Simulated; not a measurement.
# KO8AuS2, a composed functional: a self-consistent calculation at fixed positions

Program: an electronic-structure code (development build), plane waves with its own PAW datasets. The cell is a known structure type with other elements put in, at an estimated volume, with no exact symmetry. It was generated, and needn't be a real material.

## Input

Lengths are in Å, energies in eV and positions fractional. Keys for the starting density, mixing and convergence are left out.

```yaml
crystal:
  lattice:
    - [0.03550698, 5.23521524, 0.08127719]
    - [5.17709888, -2.58096728, -0.11369992]
    - [3.26135098, -0.08055919, -6.58776272]
  atoms:
    - { symbol: K, position: [0.513026, 0.992457, 0.500891] }
    - { symbol: O, position: [0.675226, 0.359511, 0.073688] }
    - { symbol: O, position: [0.327796, 0.641742, 0.924398] }
    - { symbol: Au, position: [0.002381, 0.994628, 0.01308] }
    - { symbol: O, position: [0.368323, 0.237803, 0.785059] }
    - { symbol: O, position: [0.133608, 0.758352, 0.202862] }
    - { symbol: O, position: [0.625412, 0.757799, 0.213254] }
    - { symbol: O, position: [0.851342, 0.230757, 0.799102] }
    - { symbol: S, position: [0.702371, 0.427358, 0.835138] }
    - { symbol: S, position: [0.299398, 0.60351, 0.159309] }
    - { symbol: O, position: [0.865919, 0.718539, 0.672063] }
    - { symbol: O, position: [0.169221, 0.291589, 0.33624] }
kpoints:
  mp_grid: { grid: [4, 4, 3], shift: [0.0, 0.5, 0.0] }
magnetization:
  spin_polarized: false
scf:
  occupations: { method: fermi_dirac }
  lower_state_search: "off"
hamiltonian:
  pseudopotentials: { kind: paw }
  xc:
    exchange: { pbe: { weight: 1.0, kappa: 1.044, mu: 0.2574 } }
    correlation: { pbe: { weight: 1.0, beta: 0.0782 } }
basis:
  ecutwfc: 420
```

## Result

- Free energy: -21136.2499 eV per cell, -1761.3542 eV per atom (its zero depends on the PAW datasets)
- Energy extrapolated to zero smearing: -21136.2495 eV per cell
- Valence electrons: 88
- k-points at the start of the run: 24
- Spin: not polarised

Electrons near each atom are the smooth valence density's integral over a sphere (radii in Å: K 1.40, O 0.95, Au 1.40, S 1.32). The spheres may overlap, only waves up to 11 Å⁻¹ are summed, and the values aren't ionic charges.

| Atom | Electrons |
|---|---|
| K 1 | 7.80 |
| O 2 | 5.67 |
| O 3 | 5.65 |
| Au 4 | 18.22 |
| O 5 | 5.63 |
| O 6 | 5.87 |
| O 7 | 5.73 |
| O 8 | 5.67 |
| S 9 | 7.84 |
| S 10 | 7.78 |
| O 11 | 5.89 |
| O 12 | 5.75 |

Long-wave Fourier components of the smooth valence density, as its integral over the cell times exp(-iG·r), in electrons:

| h k l | d, Å | Re | Im |
|---|---|---|---|
| 0 0 1 | 6.539 | 24.5 | -1.03 |
| 0 1 1 | 5.001 | 11.8 | -0.06 |
| 0 1 0 | 4.622 | 7.66 | 1.48 |
| 1 0 0 | 4.606 | 6.62 | -0.13 |
| 1 -1 0 | 4.503 | 8.82 | -0.54 |
| 1 -1 -1 | 4.235 | 3.43 | -0.14 |
| 1 0 1 | 4.179 | 3.59 | -0.67 |
| 0 1 2 | 3.537 | 31.2 | -2.42 |
| 1 0 -1 | 3.455 | 18.9 | 0.48 |
| 1 -1 1 | 3.340 | 17.2 | -2.38 |
| 0 0 2 | 3.269 | 0.11 | -1.82 |
| 0 1 -1 | 3.156 | -7.82 | 1.16 |
| 1 -1 -2 | 3.029 | 10.9 | 1.89 |
| 1 0 2 | 2.960 | 10.3 | -2.29 |

This state isn't known to be the ground state.
